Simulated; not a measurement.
# Ru3S2C2, CAM-B3LYP: a self-consistent calculation at fixed positions

Program: an electronic-structure code (development build), plane waves with its own PAW datasets. The cell is a known structure type with other elements put in, at an estimated volume. It was generated, and needn't be a real material.

## Input

Lengths are in Å, energies in eV and positions fractional. Keys for the starting density, mixing and convergence are left out.

```yaml
crystal:
  lattice:
    - [2.44514, 4.235103, 0.0]
    - [-2.44514, 4.235103, 0.0]
    - [0.0, -2.823399, 3.994267]
  atoms:
    - { symbol: Ru, position: [0.0, 0.0, 0.5] }
    - { symbol: Ru, position: [0.5, 0.0, 0.5] }
    - { symbol: Ru, position: [0.0, 0.5, 0.5] }
    - { symbol: S, position: [0.283, 0.283, 0.849] }
    - { symbol: S, position: [0.717, 0.717, 0.151] }
    - { symbol: C, position: [0.5, 0.5, 0.5] }
    - { symbol: C, position: [0.0, 0.0, 0.0] }
kpoints:
  mp_grid: { grid: [3, 3, 3], shift: [0, 0, 0] }
magnetization:
  spin_polarized: false
scf:
  occupations: { method: fermi_dirac }
hamiltonian:
  pseudopotentials: { kind: paw }
  xc: cam_b3lyp
basis:
  ecutwfc: 420
```

## Result

The hybrid ran on the mesh above. Its free energy and density were then corrected to a 5×5×5 mesh, by adding the change that a BLYP run showed between the two meshes.

- Free energy: -19981.4661 eV per cell, -2854.4952 eV per atom (its zero depends on the PAW datasets)
- Valence electrons: 68
- k-points at the start of the run: 6
- Spin: not polarised

Electrons near each atom are the smooth valence density's integral over a sphere (radii in Å: Ru 1.40, S 1.32, C 1.06). The spheres may overlap, only waves up to 11 Å⁻¹ are summed, and the values aren't ionic charges.

| Atom | Electrons |
|---|---|
| Ru 1 | 16.51 |
| Ru 2 | 16.51 |
| Ru 3 | 16.51 |
| S 4 | 6.94 |
| S 5 | 6.94 |
| C 6 | 3.31 |
| C 7 | 3.30 |

Long-wave Fourier components of the smooth valence density, as its integral over the cell times exp(-iG·r), in electrons:

| h k l | d, Å | Re | Im |
|---|---|---|---|
| 0 0 1 | 3.994 | -31.2 | 0.00 |
| 0 1 0 | 3.993 | 10.3 | 0.00 |
| 1 0 0 | 3.993 | 10.3 | 0.00 |
| 1 1 -1 | 3.993 | 10.3 | 0.00 |
| 0 1 -1 | 3.458 | -11.6 | 0.00 |
| 1 0 -1 | 3.458 | -11.6 | 0.00 |
| 1 1 0 | 3.458 | -11.6 | 0.00 |
| 1 1 -2 | 2.446 | -2.01 | 0.00 |
| 0 1 1 | 2.446 | -2.01 | 0.00 |
| 1 0 1 | 2.446 | -2.01 | 0.00 |
| 1 -1 0 | 2.445 | -1.09 | 0.00 |
| 1 2 -1 | 2.445 | -1.09 | 0.00 |
| 2 1 -1 | 2.445 | -1.09 | 0.00 |
| 0 1 -2 | 2.086 | 4.53 | 0.00 |

This state isn't known to be the ground state.
